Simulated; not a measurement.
# InSiCa3, a composed functional: a self-consistent calculation at fixed positions

Program: an electronic-structure code (development build), plane waves with its own PAW datasets. The cell is a known structure type with other elements put in, at an estimated volume. It was generated, and needn't be a real material.

## Input

Lengths are in Å, energies in eV and positions fractional. Keys for the starting density, mixing and convergence are left out.

```yaml
crystal:
  lattice:
    - [3.391298, 5.873899, 0.0]
    - [-3.391298, 5.873899, 0.0]
    - [0.0, 0.0, 6.839429]
  atoms:
    - { symbol: In, position: [0.3333, 0.3334, 0.4999] }
    - { symbol: Si, position: [0.0, 0.0, 0.3382] }
    - { symbol: Ca, position: [0.0, 0.6601, 0.23403] }
    - { symbol: Ca, position: [0.3399, 0.0, 0.23403] }
    - { symbol: Ca, position: [0.6601, 0.3399, 0.23403] }
kpoints:
  mp_grid: { grid: [2, 2, 2], shift: [0, 0, 0] }
magnetization:
  spin_polarized: false
scf:
  occupations: { method: fermi_dirac }
hamiltonian:
  pseudopotentials: { kind: paw }
  xc:
    exchange: pbe
    correlation: pbe
    exx: { coeff: 0.164, omega: 0.166 }
basis:
  ecutwfc: 420
```

## Result

The hybrid ran on the mesh above. Its free energy and density were then corrected to a 3×3×3 mesh, by adding the change that a PBE run showed between the two meshes.

- Free energy: -11683.3270 eV per cell, -2336.6654 eV per atom (its zero depends on the PAW datasets)
- Valence electrons: 47
- k-points at the start of the run: 8
- Spin: not polarised

Electrons near each atom are the smooth valence density's integral over a sphere (radii in Å: In 1.40, Si 1.40, Ca 1.40). The spheres may overlap, only waves up to 11 Å⁻¹ are summed, and the values aren't ionic charges.

| Atom | Electrons |
|---|---|
| In 1 | 11.42 |
| Si 2 | 3.42 |
| Ca 3 | 8.55 |
| Ca 4 | 8.55 |
| Ca 5 | 8.55 |

Long-wave Fourier components of the smooth valence density, as its integral over the cell times exp(-iG·r), in electrons:

| h k l | d, Å | Re | Im |
|---|---|---|---|
| 0 0 1 | 6.839 | -10.9 | -28.4 |
| 0 1 0 | 5.874 | -2.85 | -9.63 |
| 1 0 0 | 5.874 | -2.84 | -9.63 |
| 1 1 0 | 5.874 | -2.84 | 9.63 |
| 0 1 1 | 4.456 | 3.51 | 6.95 |
| 0 1 -1 | 4.456 | 3.73 | 10.1 |
| 1 0 1 | 4.456 | 3.51 | 6.95 |
| 1 0 -1 | 4.456 | 3.72 | 10.1 |
| 1 1 1 | 4.456 | 3.72 | -10.1 |
| 1 1 -1 | 4.456 | 3.51 | -6.95 |
| 0 0 2 | 3.420 | -11.2 | -2.31 |
| 1 -1 0 | 3.391 | 0.83 | -15.5 |
| 1 2 0 | 3.391 | 0.83 | -15.5 |
| 2 1 0 | 3.391 | 0.83 | 15.5 |

This state isn't known to be the ground state.
